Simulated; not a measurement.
# NiMo, a composed functional: a self-consistent calculation at fixed positions

Program: an electronic-structure code (development build), plane waves with its own PAW datasets. The cell is a known structure type with other elements put in, then strained and with its atoms displaced. It was generated, and needn't be a real material.

## Input

Lengths are in Å, energies in eV and positions fractional. Keys for the starting density, mixing and convergence are left out.

```yaml
crystal:
  lattice:
    - [2.846802, 0.043194, 0.012753]
    - [0.043194, 2.88338, -0.070524]
    - [0.012753, -0.070524, 2.868984]
  atoms:
    - { symbol: Ni, position: [0.988882, 0.992247, 0.036033] }
    - { symbol: Mo, position: [0.567068, 0.579074, 0.489238] }
kpoints:
  mp_grid: { grid: [5, 4, 4], shift: [0, 0, 0] }
magnetization:
  spin_polarized: false
scf:
  occupations: { method: cold, width: 0.094 }
hamiltonian:
  pseudopotentials: { kind: paw }
  xc: { preset: r2scan0, exx: 0.321 }
basis:
  ecutwfc: 500
```

## Result

The hybrid ran on the mesh above. Its free energy and density were then corrected to a 6×6×6 mesh, by adding the change that an r2SCAN run showed between the two meshes.

- Free energy: -10805.9135 eV per cell, -5402.9567 eV per atom (its zero depends on the PAW datasets)
- Valence electrons: 32
- k-points at the start of the run: 42
- Spin: not polarised

Electrons near each atom are the smooth valence density's integral over a sphere (radii in Å: Ni 1.38, Mo 1.40). The spheres may overlap, only waves up to 11 Å⁻¹ are summed, and the values aren't ionic charges.

| Atom | Electrons |
|---|---|
| Ni 1 | 18.75 |
| Mo 2 | 13.17 |

Long-wave Fourier components of the smooth valence density, as the integral over the cell of the density times exp(-iG·r), in electrons:

| h k l | d, Å | Re | Im |
|---|---|---|---|
| 0 1 0 | 2.880 | 6.97 | 4.21 |
| 0 0 1 | 2.866 | 5.77 | -3.53 |
| 1 0 0 | 2.846 | 6.72 | 3.94 |
| 0 1 -1 | 2.083 | 14.4 | 0.50 |
| 1 1 0 | 2.056 | 13.4 | -2.28 |
| 1 0 1 | 2.030 | 14.6 | -3.18 |
| 1 0 -1 | 2.009 | 13.9 | 1.07 |
| 1 -1 0 | 1.994 | 14.7 | 0.54 |
| 0 1 1 | 1.983 | 14.1 | -3.59 |
| 1 1 -1 | 1.693 | 6.72 | 5.56 |
| 1 -1 1 | 1.669 | 5.78 | -2.21 |
| 1 1 1 | 1.649 | 6.79 | 1.17 |
| 1 -1 -1 | 1.606 | 5.58 | 2.04 |
| 0 2 0 | 1.440 | 8.48 | -0.92 |

This state isn't known to be the ground state. Spin polarisation was switched off, and a magnetic state may lie much lower.
